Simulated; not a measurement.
# Na2As4In2K4, revPBE: a self-consistent calculation at fixed positions

Program: an electronic-structure code (development build), plane waves with its own PAW datasets. The cell is a slab in vacuum. It was generated, and needn't be a real material.

## Input

Lengths are in Å, energies in eV and positions fractional. Keys for the starting density, mixing and convergence are left out.

```yaml
crystal:
  lattice:
    - [6.575828, 0.0, 0.0]
    - [-2.54907, -12.768722, 0.0]
    - [0.0, 0.0, 20.54010623]
  atoms:
    - { symbol: Na, position: [0.077356, 0.147721, 0.47162477] }
    - { symbol: Na, position: [0.153478, 0.369656, 0.57339343] }
    - { symbol: As, position: [0.779135, 0.18775, 0.58617546] }
    - { symbol: As, position: [0.434595, 0.338085, 0.46107422] }
    - { symbol: As, position: [0.968045, 0.542717, 0.55951168] }
    - { symbol: As, position: [0.260957, 0.97746, 0.48299246] }
    - { symbol: In, position: [0.659333, 0.363425, 0.57130956] }
    - { symbol: In, position: [0.561932, 0.154912, 0.47539287] }
    - { symbol: K, position: [0.520252, 0.599322, 0.51752944] }
    - { symbol: K, position: [0.695031, 0.916873, 0.52850496] }
    - { symbol: K, position: [0.088787, 0.708287, 0.43193143] }
    - { symbol: K, position: [0.954501, 0.38682, 0.41382454] }
kpoints:
  mp_grid: { grid: [3, 2, 1], shift: [0.5, 0.5, 0.0] }
magnetization:
  spin_polarized: false
scf:
  occupations: { method: gaussian, width: 0.0393 }
  lower_state_search: "off"
hamiltonian:
  pseudopotentials: { kind: paw }
  xc: revpbe
efield:
  axis: 3
  dipole_correction: true
basis:
  ecutwfc: 420
```

## Result

- Free energy: -39790.2646 eV per cell, -3315.8554 eV per atom (its zero depends on the PAW datasets)
- Energy extrapolated to zero smearing: -39790.2646 eV per cell
- Valence electrons: 140
- k-points at the start of the run: 3
- Spin: not polarised

Electrons near each atom are the smooth valence density's integral over a sphere (radii in Å: Na 1.40, As 1.40, In 1.40, K 1.40). The spheres may overlap, only waves up to 11 Å⁻¹ are summed, and the values aren't ionic charges.

| Atom | Electrons |
|---|---|
| Na 1 | 8.31 |
| Na 2 | 8.29 |
| As 3 | 13.95 |
| As 4 | 14.00 |
| As 5 | 13.87 |
| As 6 | 13.85 |
| In 7 | 11.47 |
| In 8 | 11.45 |
| K 9 | 7.83 |
| K 10 | 7.82 |
| K 11 | 7.81 |
| K 12 | 7.82 |

Long-wave Fourier components of the smooth valence density, as the integral over the cell of the density times exp(-iG·r), in electrons:

| h k l | d, Å | Re | Im |
|---|---|---|---|
| 0 0 1 | 20.540 | -130 | 8.37 |
| 0 1 0 | 12.769 | -11.7 | -41.6 |
| 0 1 1 | 10.844 | 15.0 | 31.9 |
| 0 1 -1 | 10.844 | 3.03 | 42.8 |
| 0 0 2 | 10.270 | 103 | -13.6 |
| 0 1 2 | 8.003 | -10.8 | -15.5 |
| 0 1 -2 | 8.003 | 7.22 | -36.9 |
| 0 0 3 | 6.847 | -66.2 | 13.8 |
| 1 0 0 | 6.449 | 1.47 | 6.25 |
| 0 2 0 | 6.384 | 1.84 | 3.42 |
| 1 -1 0 | 6.271 | -23.4 | -17.0 |
| 1 0 1 | 6.152 | -13.0 | -2.21 |
| 1 0 -1 | 6.152 | 14.4 | -5.76 |
| 0 2 1 | 6.097 | -1.32 | -0.04 |

This state isn't known to be the ground state.
